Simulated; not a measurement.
# Zn2AgZr, a composed functional: a self-consistent calculation at fixed positions

Program: an electronic-structure code (development build), plane waves with its own PAW datasets. The cell is a known structure type with other elements put in, then strained and with its atoms displaced. It was generated, and needn't be a real material.

## Input

Lengths are in Å, energies in eV and positions fractional. Keys for the starting density, mixing and convergence are left out.

```yaml
crystal:
  lattice:
    - [0.029516, 3.158712, 3.266824]
    - [3.208556, -0.010062, 3.306401]
    - [3.162281, 3.152014, 0.036213]
  atoms:
    - { symbol: Zn, position: [0.764373, 0.785654, 0.744194] }
    - { symbol: Ag, position: [0.499915, 0.461723, 0.515726] }
    - { symbol: Zr, position: [0.24139, 0.293314, 0.178366] }
    - { symbol: Zn, position: [0.88315, 0.041976, 0.983938] }
kpoints:
  mp_grid: { grid: [5, 5, 5], shift: [0.5, 0.0, 0.0] }
magnetization:
  spin_polarized: false
scf:
  occupations: { method: fermi_dirac }
  lower_state_search: "off"
hamiltonian:
  pseudopotentials: { kind: paw }
  xc: { exchange: r2scan, correlation: pbesol }
basis:
  ecutwfc: 500
```

## Result

- Free energy: -18474.5395 eV per cell, -4618.6349 eV per atom (its zero depends on the PAW datasets)
- Energy extrapolated to zero smearing: -18474.5123 eV per cell
- Valence electrons: 55
- k-points at the start of the run: 63
- Spin: not polarised

Electrons near each atom are the smooth valence density's integral over a sphere (radii in Å: Zn 1.40, Ag 1.40, Zr 1.40). The spheres may overlap, only waves up to 11 Å⁻¹ are summed, and the values aren't ionic charges.

| Atom | Electrons |
|---|---|
| Zn 1 | 11.45 |
| Ag 2 | 18.48 |
| Zr 3 | 10.21 |
| Zn 4 | 11.66 |

Long-wave Fourier components of the smooth valence density, as its integral over the cell times exp(-iG·r), in electrons:

| h k l | d, Å | Re | Im |
|---|---|---|---|
| 0 1 0 | 3.730 | -4.82 | -3.79 |
| 1 1 1 | 3.714 | -10.6 | 1.13 |
| 1 0 0 | 3.670 | -6.17 | 8.35 |
| 0 0 1 | 3.659 | -2.08 | 5.21 |
| 1 1 0 | 3.268 | 6.14 | 11.4 |
| 0 1 1 | 3.170 | 6.89 | 0.93 |
| 1 0 1 | 3.160 | 4.75 | 2.62 |
| 1 2 1 | 2.303 | 26.3 | 2.27 |
| 0 1 -1 | 2.273 | 25.6 | -3.67 |
| 2 1 1 | 2.271 | 21.8 | 6.72 |
| 1 0 -1 | 2.249 | 25.7 | 2.76 |
| 1 -1 0 | 2.244 | 23.6 | 5.72 |
| 1 1 2 | 2.232 | 24.7 | 5.47 |
| 1 2 0 | 1.973 | -2.83 | -5.10 |

This state isn't known to be the ground state.
